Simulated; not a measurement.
# Si12C12, r2SCAN: a self-consistent calculation at fixed positions

Program: an electronic-structure code (development build), plane waves with its own PAW datasets. The cell is strained, with displaced atoms. It was generated, and needn't be a real material.

## Input

Lengths are in Å, energies in eV and positions fractional. Keys for the starting density, mixing and convergence are left out.

```yaml
crystal:
  lattice:
    - [4.762424, 2.77223, -0.026889]
    - [-1.587279, 2.771891, -0.015134]
    - [-0.028853, -0.102448, 15.623726]
  atoms:
    - { symbol: Si, position: [0.979204, 0.99062, 0.999019] }
    - { symbol: Si, position: [0.49915, 0.573252, 0.003687] }
    - { symbol: Si, position: [0.968462, 0.00026, 0.492728] }
    - { symbol: Si, position: [0.52387, 0.499044, 0.503365] }
    - { symbol: Si, position: [0.174682, 0.49572, 0.161214] }
    - { symbol: Si, position: [0.665444, 0.96253, 0.161946] }
    - { symbol: Si, position: [0.321267, 0.997012, 0.669133] }
    - { symbol: Si, position: [0.830166, 0.464828, 0.664858] }
    - { symbol: Si, position: [0.34471, 0.059839, 0.33651] }
    - { symbol: Si, position: [0.830838, 0.482766, 0.332522] }
    - { symbol: Si, position: [0.198766, 0.474208, 0.837377] }
    - { symbol: Si, position: [0.671972, 0.983085, 0.839051] }
    - { symbol: C, position: [0.141788, 0.501832, 0.038278] }
    - { symbol: C, position: [0.622701, 0.025833, 0.050897] }
    - { symbol: C, position: [0.357181, 0.98826, 0.548128] }
    - { symbol: C, position: [0.822157, 0.492618, 0.544855] }
    - { symbol: C, position: [0.368294, 0.054544, 0.208479] }
    - { symbol: C, position: [0.837229, 0.531215, 0.206061] }
    - { symbol: C, position: [0.179649, 0.501385, 0.701929] }
    - { symbol: C, position: [0.709886, 0.976951, 0.707105] }
    - { symbol: C, position: [0.04494, 0.024215, 0.37658] }
    - { symbol: C, position: [0.48796, 0.505982, 0.36879] }
    - { symbol: C, position: [0.994053, 0.973501, 0.877721] }
    - { symbol: C, position: [0.51156, 0.475278, 0.874476] }
kpoints:
  mp_grid: { grid: [3, 6, 2], shift: [0.0, 0.5, 0.0] }
magnetization:
  spin_polarized: false
scf:
  occupations: { method: fermi_dirac, width: 0.047 }
  lower_state_search: "off"
hamiltonian:
  pseudopotentials: { kind: paw }
  xc: r2scan
basis:
  ecutwfc: 500
```

## Result

- Free energy: -10688.1129 eV per cell, -445.3380 eV per atom (its zero depends on the PAW datasets)
- Energy extrapolated to zero smearing: -10688.1129 eV per cell
- Valence electrons: 96
- k-points at the start of the run: 18
- Spin: not polarised

Electrons near each atom are the smooth valence density's integral over a sphere (radii in Å: Si 1.40, C 1.06). The spheres may overlap, only waves up to 11 Å⁻¹ are summed, and the values aren't ionic charges.

| Atom | Electrons |
|---|---|
| Si 1 | 4.10 |
| Si 2 | 4.14 |
| Si 3 | 3.92 |
| Si 4 | 4.27 |
| Si 5 | 3.94 |
| Si 6 | 4.66 |
| Si 7 | 4.23 |
| Si 8 | 4.40 |
| Si 9 | 4.66 |
| Si 10 | 3.77 |
| Si 11 | 3.92 |
| Si 12 | 4.20 |
| C 13 | 4.08 |
| C 14 | 4.25 |
| C 15 | 3.95 |
| C 16 | 4.25 |
| C 17 | 4.06 |
| C 18 | 4.05 |
| C 19 | 4.10 |
| C 20 | 4.04 |
| C 21 | 4.11 |
| C 22 | 4.16 |
| C 23 | 4.06 |
| C 24 | 4.19 |

Long-wave Fourier components of the smooth valence density, as its integral over the cell times exp(-iG·r), in electrons:

| h k l | d, Å | Re | Im |
|---|---|---|---|
| 0 0 1 | 15.623 | 0.35 | -0.19 |
| 0 0 2 | 7.811 | 0.40 | -1.04 |
| 1 0 0 | 5.510 | -1.65 | 0.84 |
| 1 0 -1 | 5.212 | 0.60 | -1.32 |
| 0 0 3 | 5.207 | 0.68 | 0.40 |
| 1 0 1 | 5.181 | -0.73 | 1.26 |
| 1 0 -2 | 4.523 | -1.20 | -0.22 |
| 1 0 2 | 4.482 | 1.39 | 0.94 |
| 0 0 4 | 3.906 | -2.46 | -0.17 |
| 1 0 -3 | 3.803 | 2.34 | -1.60 |
| 1 0 3 | 3.767 | 0.21 | -3.31 |
| 1 0 -4 | 3.201 | 0.30 | -1.19 |
| 0 1 0 | 3.194 | -0.20 | -0.62 |
| 1 0 4 | 3.172 | 0.41 | 3.67 |

This state isn't known to be the ground state.
